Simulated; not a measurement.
# Au2Ho2, PBEsol: a self-consistent calculation at fixed positions

Program: an electronic-structure code (development build), plane waves with its own PAW datasets. The cell matches entry 1510177 of the Crystallography Open Database, at 1.036 times its volume per atom.

## Input

Lengths are in Å, energies in eV and positions fractional. Keys for the starting density, mixing and convergence are left out.

```yaml
crystal:
  lattice:
    - [3.58351294, 3.58351294, 0.0]
    - [3.58351294, -3.58351294, 0.0]
    - [0.0, 0.0, 3.58351294]
  atoms:
    - { symbol: Au, position: [0.0, 0.0, 0.0] }
    - { symbol: Au, position: [0.5, 0.5, 0.0] }
    - { symbol: Ho, position: [0.0, 0.5, 0.5] }
    - { symbol: Ho, position: [0.5, 0.0, 0.5] }
  symmetry: { detect: false, time_reversal: true }
kpoints:
  mp_grid: { grid: [4, 4, 5], shift: [0.5, 0.5, 0.5] }
magnetization:
  spin_polarized: true
scf:
  occupations: { method: fermi_dirac }
  lower_state_search: "off"
hamiltonian:
  pseudopotentials: { kind: paw }
  xc: pbesol
basis:
  ecutwfc: 420
```

## Result

- Free energy: -48433.3904 eV per cell, -12108.3476 eV per atom (its zero depends on the PAW datasets)
- Energy extrapolated to zero smearing: -48433.2082 eV per cell
- Valence electrons: 80
- k-points at the start of the run: 40
- Spin: collinear
- Total spin moment of the cell: about 0.0 μB

Electrons near each atom are the smooth valence density's integral over a sphere (radii in Å: Au 1.40, Ho 1.40). The spheres may overlap, only waves up to 11 Å⁻¹ are summed, and the values aren't ionic charges. The spin moments are the program's own, from other spheres that don't overlap.

| Atom | Electrons | Spin moment, μB |
|---|---|---|
| Au 1 | 17.88 | 0.00 |
| Au 2 | 17.88 | 0.00 |
| Ho 3 | 18.88 | -3.54 |
| Ho 4 | 18.88 | 3.54 |

Long-wave Fourier components of the smooth valence density, as its integral over the cell times exp(-iG·r), in electrons:

| h k l | d, Å | Re | Im |
|---|---|---|---|
| 0 0 1 | 3.583 | -3.18 | 0.00 |
| 1 1 0 | 3.583 | -3.22 | 0.00 |
| 1 -1 0 | 3.583 | -3.22 | 0.00 |
| 0 2 0 | 2.534 | 43.4 | 0.00 |
| 1 1 1 | 2.534 | 43.4 | 0.00 |
| 1 1 -1 | 2.534 | 43.4 | 0.00 |
| 1 -1 1 | 2.534 | 43.4 | 0.00 |
| 1 -1 -1 | 2.534 | 43.4 | 0.00 |
| 2 0 0 | 2.534 | 43.4 | 0.00 |
| 0 2 1 | 2.069 | -4.92 | 0.00 |
| 0 2 -1 | 2.069 | -4.92 | 0.00 |
| 2 0 1 | 2.069 | -4.92 | 0.00 |
| 2 0 -1 | 2.069 | -4.92 | 0.00 |
| 0 0 2 | 1.792 | 27.6 | 0.00 |

This state isn't known to be the ground state. An open f shell has many self-consistent states, and a run often ends in a higher one.
